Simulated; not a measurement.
# Fe2NiSi, PBE with spin-orbit coupling: a self-consistent calculation at fixed positions

Program: an electronic-structure code (development build), plane waves with its own PAW datasets. The cell is a known structure type with other elements put in, at an estimated volume. It was generated, and needn't be a real material.

## Input

Lengths are in Å, energies in eV and positions fractional. Keys for the starting density, mixing and convergence are left out.

```yaml
crystal:
  lattice:
    - [3.62362031, 0.0, 0.0]
    - [0.0, 3.62362031, 0.0]
    - [0.0, 0.0, 3.62362031]
  atoms:
    - { symbol: Fe, position: [0.0, 0.0, 0.0], spin: 3.59, spin_axis: [-0.32908, -0.68207, 0.65306] }
    - { symbol: Fe, position: [0.0, 0.5, 0.5], spin: 3.59, spin_axis: [-0.47511, 0.12888, -0.87043] }
    - { symbol: Ni, position: [0.5, 0.0, 0.5], spin: 1.79, spin_axis: [0.80419, 0.55319, 0.21738] }
    - { symbol: Si, position: [0.5, 0.5, 0.0] }
kpoints:
  mp_grid: { grid: [5, 5, 5], shift: [0.5, 0.5, 0.5] }
magnetization:
  noncollinear: true
  spin_orbit: true
scf:
  occupations: { method: fermi_dirac }
hamiltonian:
  pseudopotentials: { kind: paw_fr }
  xc: pbe
basis:
  ecutwfc: 420
```

## Result

The moments were held by a constraint that the input above leaves out: spin_locking {"lock_directions": true}.

- Free energy: -15437.9780 eV per cell, -3859.4945 eV per atom (its zero depends on the PAW datasets)
- Energy extrapolated to zero smearing: -15437.8972 eV per cell
- Valence electrons: 54
- k-points at the start of the run: 63
- Spin: spinor wavefunctions
- Total spin moment of the cell: about (-1.6, -1.1, -0.4) μB

Electrons near each atom are the smooth valence density's integral over a sphere (radii in Å: Fe 1.40, Ni 1.38, Si 1.40). The spheres may overlap, only waves up to 11 Å⁻¹ are summed, and the values aren't ionic charges. The spin moments are the program's own, under a smooth weight round each atom that overlaps its neighbours', so an atom can show some of a neighbour's spin and they needn't add up to the total.

| Atom | Electrons | Spin moment (x, y, z), μB |
|---|---|---|
| Fe 1 | 15.94 | -0.65, -1.33, 1.26 |
| Fe 2 | 15.94 | -0.93, 0.24, -1.69 |
| Ni 3 | 17.95 | -0.02, -0.01, -0.01 |
| Si 4 | 3.71 | 0.01, 0.01, 0.00 |

Long-wave Fourier components of the smooth valence density, as the integral over the cell of the density times exp(-iG·r), in electrons:

| h k l | d, Å | Re | Im |
|---|---|---|---|
| 0 0 1 | 3.624 | -13.1 | 0.00 |
| 0 1 0 | 3.624 | 13.1 | 0.00 |
| 1 0 0 | 3.624 | 8.77 | 0.00 |
| 0 1 1 | 2.562 | 7.54 | 0.00 |
| 0 1 -1 | 2.562 | 7.54 | 0.00 |
| 1 0 1 | 2.562 | 11.9 | 0.00 |
| 1 0 -1 | 2.562 | 11.9 | 0.00 |
| 1 1 0 | 2.562 | -11.9 | 0.00 |
| 1 -1 0 | 2.562 | -11.9 | 0.00 |
| 1 1 1 | 2.092 | 28.4 | 0.00 |
| 1 1 -1 | 2.092 | 28.4 | 0.00 |
| 1 -1 1 | 2.092 | 28.4 | 0.00 |
| 1 -1 -1 | 2.092 | 28.4 | 0.00 |
| 0 0 2 | 1.812 | 24.5 | 0.00 |
